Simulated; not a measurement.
# YSi2Os2, PBEsol with spin-orbit coupling: a self-consistent calculation at fixed positions

Program: an electronic-structure code (development build), plane waves with its own PAW datasets. The cell is a crystal's, with a point defect. It was generated, and needn't be a real material.

## Input

Lengths are in Å, energies in eV and positions fractional. Keys for the starting density, mixing and convergence are left out.

```yaml
crystal:
  lattice:
    - [0.064846, 4.043489, 0.013765]
    - [3.970843, 0.064846, -0.04998]
    - [2.076405, 2.03804, -4.838225]
  atoms:
    - { symbol: "Y", position: [0.061642, 0.994848, 0.002681] }
    - { symbol: Si, position: [0.744046, 0.242497, 0.504462] }
    - { symbol: Os, position: [0.213797, 0.721449, 0.519178], spin: 2, spin_axis: [0.36779, 0.36099, -0.85698] }
    - { symbol: Os, position: [0.41052, 0.392433, 0.202736], spin: 2, spin_axis: [0.36779, 0.36099, -0.85698] }
    - { symbol: Si, position: [0.65707, 0.671716, 0.728183] }
kpoints:
  mp_grid: { grid: [5, 5, 4], shift: [0.5, 0.0, 0.0] }
magnetization:
  noncollinear: true
  spin_orbit: true
scf:
  occupations: { method: gaussian, width: 0.1034 }
hamiltonian:
  pseudopotentials: { kind: paw_fr }
  xc: pbesol
basis:
  ecutwfc: 420
```

## Result

- Free energy: -27597.7683 eV per cell, -5519.5537 eV per atom (its zero depends on the PAW datasets)
- Energy extrapolated to zero smearing: -27597.7572 eV per cell
- Valence electrons: 51
- k-points at the start of the run: 100
- Spin: spinor wavefunctions, with every site's spin moment under 0.01 μB

Electrons near each atom are the smooth valence density's integral over a sphere (radii in Å: Y 1.40, Si 1.40, Os 1.40). The spheres may overlap, only waves up to 11 Å⁻¹ are summed, and the values aren't ionic charges.

| Atom | Electrons |
|---|---|
| Y 1 | 9.10 |
| Si 2 | 3.99 |
| Os 3 | 15.42 |
| Os 4 | 15.34 |
| Si 5 | 4.84 |

Long-wave Fourier components of the smooth valence density, as its integral over the cell times exp(-iG·r), in electrons:

| h k l | d, Å | Re | Im |
|---|---|---|---|
| 0 0 1 | 4.819 | -3.67 | -8.21 |
| 1 0 0 | 3.737 | -1.80 | -15.8 |
| 1 0 1 | 3.718 | -4.84 | 12.5 |
| 0 1 1 | 3.702 | -3.39 | -3.97 |
| 0 1 0 | 3.638 | -4.67 | 3.98 |
| 1 1 1 | 2.879 | 4.96 | -5.15 |
| 1 -1 0 | 2.787 | 4.32 | -3.25 |
| 0 1 2 | 2.528 | 7.34 | 13.5 |
| 1 0 -1 | 2.524 | 3.92 | -2.06 |
| 1 0 2 | 2.506 | 7.14 | -2.17 |
| 1 1 2 | 2.486 | 13.5 | -6.73 |
| 0 1 -1 | 2.467 | 9.30 | -12.7 |
| 1 1 0 | 2.458 | 12.8 | 7.84 |
| 1 -1 -1 | 2.436 | 13.9 | 5.64 |

This state isn't known to be the ground state.
